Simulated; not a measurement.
# Cd2Cu2F8, a composed functional: a self-consistent calculation at fixed positions

Program: an electronic-structure code (development build), plane waves with its own PAW datasets. The cell matches entry 4030528 of the Crystallography Open Database, at 1.041 times its volume per atom.

## Input

Lengths are in Å, energies in eV and positions fractional. Keys for the starting density, mixing and convergence are left out.

```yaml
crystal:
  lattice:
    - [0.0, 5.400608, 0.0]
    - [5.400608, 0.0, 0.0]
    - [2.700304, 2.700304, -5.230318]
  atoms:
    - { symbol: Cd, position: [0.25, 0.25, 0.5] }
    - { symbol: Cd, position: [0.75, 0.75, 0.5] }
    - { symbol: Cu, position: [0.5, 0.0, 0.0] }
    - { symbol: Cu, position: [0.0, 0.5, 0.0] }
    - { symbol: F, position: [0.8101, 0.3101, 0.746] }
    - { symbol: F, position: [0.3101, 0.4439, 0.746] }
    - { symbol: F, position: [0.4439, 0.9439, 0.746] }
    - { symbol: F, position: [0.9439, 0.8101, 0.746] }
    - { symbol: F, position: [0.6899, 0.5561, 0.254] }
    - { symbol: F, position: [0.1899, 0.6899, 0.254] }
    - { symbol: F, position: [0.0561, 0.1899, 0.254] }
    - { symbol: F, position: [0.5561, 0.0561, 0.254] }
kpoints:
  mp_grid: { grid: [4, 4, 4], shift: [0.0, 0.0, 0.5] }
magnetization:
  spin_polarized: false
scf:
  occupations: { method: fermi_dirac, width: 0.129 }
  lower_state_search: "off"
hamiltonian:
  pseudopotentials: { kind: paw }
  xc: { exchange: slater, correlation: pbe }
basis:
  ecutwfc: 420
```

## Result

- Free energy: -35448.0952 eV per cell, -2954.0079 eV per atom (its zero depends on the PAW datasets)
- Energy extrapolated to zero smearing: -35447.9216 eV per cell
- Valence electrons: 134
- k-points at the start of the run: 11
- Spin: not polarised

Electrons near each atom are the smooth valence density's integral over a sphere (radii in Å: Cd 1.40, Cu 1.40, F 0.96). The spheres may overlap, only waves up to 11 Å⁻¹ are summed, and the values aren't ionic charges.

| Atom | Electrons |
|---|---|
| Cd 1 | 18.54 |
| Cd 2 | 18.54 |
| Cu 3 | 18.84 |
| Cu 4 | 18.84 |
| F 5 | 6.62 |
| F 6 | 6.62 |
| F 7 | 6.62 |
| F 8 | 6.62 |
| F 9 | 6.62 |
| F 10 | 6.62 |
| F 11 | 6.62 |
| F 12 | 6.62 |

Long-wave Fourier components of the smooth valence density, as its integral over the cell times exp(-iG·r), in electrons:

| h k l | d, Å | Re | Im |
|---|---|---|---|
| 0 0 1 | 5.230 | -1.48 | 0.00 |
| 1 1 1 | 3.819 | -8.98 | 0.00 |
| 1 -1 0 | 3.819 | -8.98 | 0.00 |
| 1 1 0 | 3.084 | -56.2 | 0.00 |
| 1 1 2 | 3.084 | -56.2 | 0.00 |
| 1 -1 1 | 3.084 | -56.2 | 0.00 |
| 1 -1 -1 | 3.084 | -56.2 | 0.00 |
| 0 2 1 | 2.700 | 25.1 | 0.00 |
| 2 0 1 | 2.700 | 25.1 | 0.00 |
| 0 0 2 | 2.615 | 11.5 | 0.00 |
| 0 2 0 | 2.399 | 3.62 | 0.00 |
| 0 2 2 | 2.399 | 3.62 | 0.00 |
| 2 0 0 | 2.399 | 3.62 | 0.00 |
| 2 0 2 | 2.399 | 3.62 | 0.00 |

This state isn't known to be the ground state.
